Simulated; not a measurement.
# Cd4As4Na4, PBE: a self-consistent calculation at fixed positions

Program: an electronic-structure code (development build), plane waves with its own PAW datasets. The cell matches entry 7222182 of the Crystallography Open Database, at 1.004 times its volume per atom.

## Input

Lengths are in Å, energies in eV and positions fractional. Keys for the starting density, mixing and convergence are left out.

```yaml
crystal:
  lattice:
    - [7.586418, 0.0, 0.0]
    - [0.0, 4.477148, 0.0]
    - [0.0, 0.0, 8.055061]
  atoms:
    - { symbol: Cd, position: [0.3498, 0.75, 0.0745] }
    - { symbol: Cd, position: [0.1502, 0.25, 0.5745] }
    - { symbol: Cd, position: [0.8498, 0.75, 0.4255] }
    - { symbol: Cd, position: [0.6502, 0.25, 0.9255] }
    - { symbol: As, position: [0.7209, 0.75, 0.1092] }
    - { symbol: As, position: [0.7791, 0.25, 0.6092] }
    - { symbol: As, position: [0.2209, 0.75, 0.3908] }
    - { symbol: As, position: [0.2791, 0.25, 0.8908] }
    - { symbol: Na, position: [0.4839, 0.75, 0.6732] }
    - { symbol: Na, position: [0.0161, 0.25, 0.1732] }
    - { symbol: Na, position: [0.9839, 0.75, 0.8268] }
    - { symbol: Na, position: [0.5161, 0.25, 0.3268] }
kpoints:
  mp_grid: { grid: [3, 4, 3], shift: [0.5, 0.0, 0.0] }
magnetization:
  spin_polarized: false
scf:
  occupations: { method: fermi_dirac }
  lower_state_search: "off"
hamiltonian:
  pseudopotentials: { kind: paw }
  xc: pbe
basis:
  ecutwfc: 420
```

## Result

- Free energy: -58392.5835 eV per cell, -4866.0486 eV per atom (its zero depends on the PAW datasets)
- Energy extrapolated to zero smearing: -58392.5762 eV per cell
- Valence electrons: 176
- k-points at the start of the run: 12
- Spin: not polarised

Electrons near each atom are the smooth valence density's integral over a sphere (radii in Å: Cd 1.40, As 1.40, Na 1.40). The spheres may overlap, only waves up to 11 Å⁻¹ are summed, and the values aren't ionic charges.

| Atom | Electrons |
|---|---|
| Cd 1 | 18.76 |
| Cd 2 | 18.76 |
| Cd 3 | 18.76 |
| Cd 4 | 18.76 |
| As 5 | 14.05 |
| As 6 | 14.05 |
| As 7 | 14.05 |
| As 8 | 14.05 |
| Na 9 | 8.25 |
| Na 10 | 8.25 |
| Na 11 | 8.25 |
| Na 12 | 8.25 |

Long-wave Fourier components of the smooth valence density, as its integral over the cell times exp(-iG·r), in electrons:

| h k l | d, Å | Re | Im |
|---|---|---|---|
| 1 0 1 | 5.523 | -29.3 | 0.00 |
| 1 0 -1 | 5.523 | -29.3 | 0.00 |
| 0 0 2 | 4.027 | 30.1 | 0.00 |
| 0 1 1 | 3.913 | 32.1 | 0.00 |
| 0 1 -1 | 3.913 | -32.1 | 0.00 |
| 2 0 0 | 3.793 | -34.0 | 0.00 |
| 1 0 2 | 3.557 | 2.02 | 0.00 |
| 1 0 -2 | 3.557 | -2.02 | 0.00 |
| 1 1 1 | 3.478 | 7.51 | 0.00 |
| 1 1 -1 | 3.478 | 7.51 | 0.00 |
| 1 -1 1 | 3.478 | -7.51 | 0.00 |
| 1 -1 -1 | 3.478 | -7.51 | 0.00 |
| 2 0 1 | 3.432 | 10.0 | 0.00 |
| 2 0 -1 | 3.432 | -10.0 | 0.00 |

This state isn't known to be the ground state.
